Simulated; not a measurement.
# Ga2Sb2Si, PBE: a self-consistent calculation at fixed positions

Program: an electronic-structure code (development build), plane waves with its own PAW datasets. The cell is a crystal's, with a point defect. It was generated, and needn't be a real material.

## Input

Lengths are in Å, energies in eV and positions fractional. Keys for the starting density, mixing and convergence are left out.

```yaml
crystal:
  lattice:
    - [-3.1346, 6.252417, 3.191016]
    - [3.150488, 0.027629, 3.151646]
    - [3.18555, 3.1554, -0.007433]
  atoms:
    - { symbol: Ga, position: [0.972561, 0.936032, 0.014656] }
    - { symbol: Ga, position: [0.505209, 0.476972, 0.054225] }
    - { symbol: Sb, position: [0.116682, 0.379969, 0.240274] }
    - { symbol: Sb, position: [0.626559, 0.791639, 0.294953] }
    - { symbol: Si, position: [0.412669, 0.169431, 0.773295] }
kpoints:
  mp_grid: { grid: [3, 5, 5], shift: [0.0, 0.5, 0.5] }
magnetization:
  spin_polarized: false
scf:
  occupations: { method: fermi_dirac }
  lower_state_search: "off"
hamiltonian:
  pseudopotentials: { kind: paw }
  xc: pbe
basis:
  ecutwfc: 420
```

## Result

- Free energy: -21168.5753 eV per cell, -4233.7151 eV per atom (its zero depends on the PAW datasets)
- Energy extrapolated to zero smearing: -21168.5358 eV per cell
- Valence electrons: 60
- k-points at the start of the run: 38
- Spin: not polarised

Electrons near each atom are the smooth valence density's integral over a sphere (radii in Å: Ga 1.40, Sb 1.40, Si 1.40). The spheres may overlap, only waves up to 11 Å⁻¹ are summed, and the values aren't ionic charges.

| Atom | Electrons |
|---|---|
| Ga 1 | 12.04 |
| Ga 2 | 12.22 |
| Sb 3 | 13.09 |
| Sb 4 | 13.27 |
| Si 5 | 3.12 |

Long-wave Fourier components of the smooth valence density, as its integral over the cell times exp(-iG·r), in electrons:

| h k l | d, Å | Re | Im |
|---|---|---|---|
| 1 0 0 | 7.281 | -2.32 | 1.36 |
| 0 1 1 | 3.819 | 2.70 | 7.49 |
| 1 0 1 | 3.799 | 4.05 | -0.35 |
| 0 1 0 | 3.796 | -4.79 | 3.88 |
| 0 0 1 | 3.664 | 17.4 | -22.7 |
| 1 1 1 | 3.653 | 14.3 | 21.2 |
| 2 0 0 | 3.641 | 21.0 | -16.2 |
| 1 -1 0 | 3.611 | 23.8 | 13.3 |
| 1 1 0 | 3.165 | -1.26 | 1.97 |
| 1 -1 -1 | 3.164 | -0.93 | 2.11 |
| 2 0 1 | 3.134 | -1.26 | 0.56 |
| 1 0 -1 | 2.919 | 1.41 | -1.12 |
| 2 1 1 | 2.898 | -0.79 | 8.16 |
| 2 -1 0 | 2.866 | -3.49 | 6.84 |

This state isn't known to be the ground state.
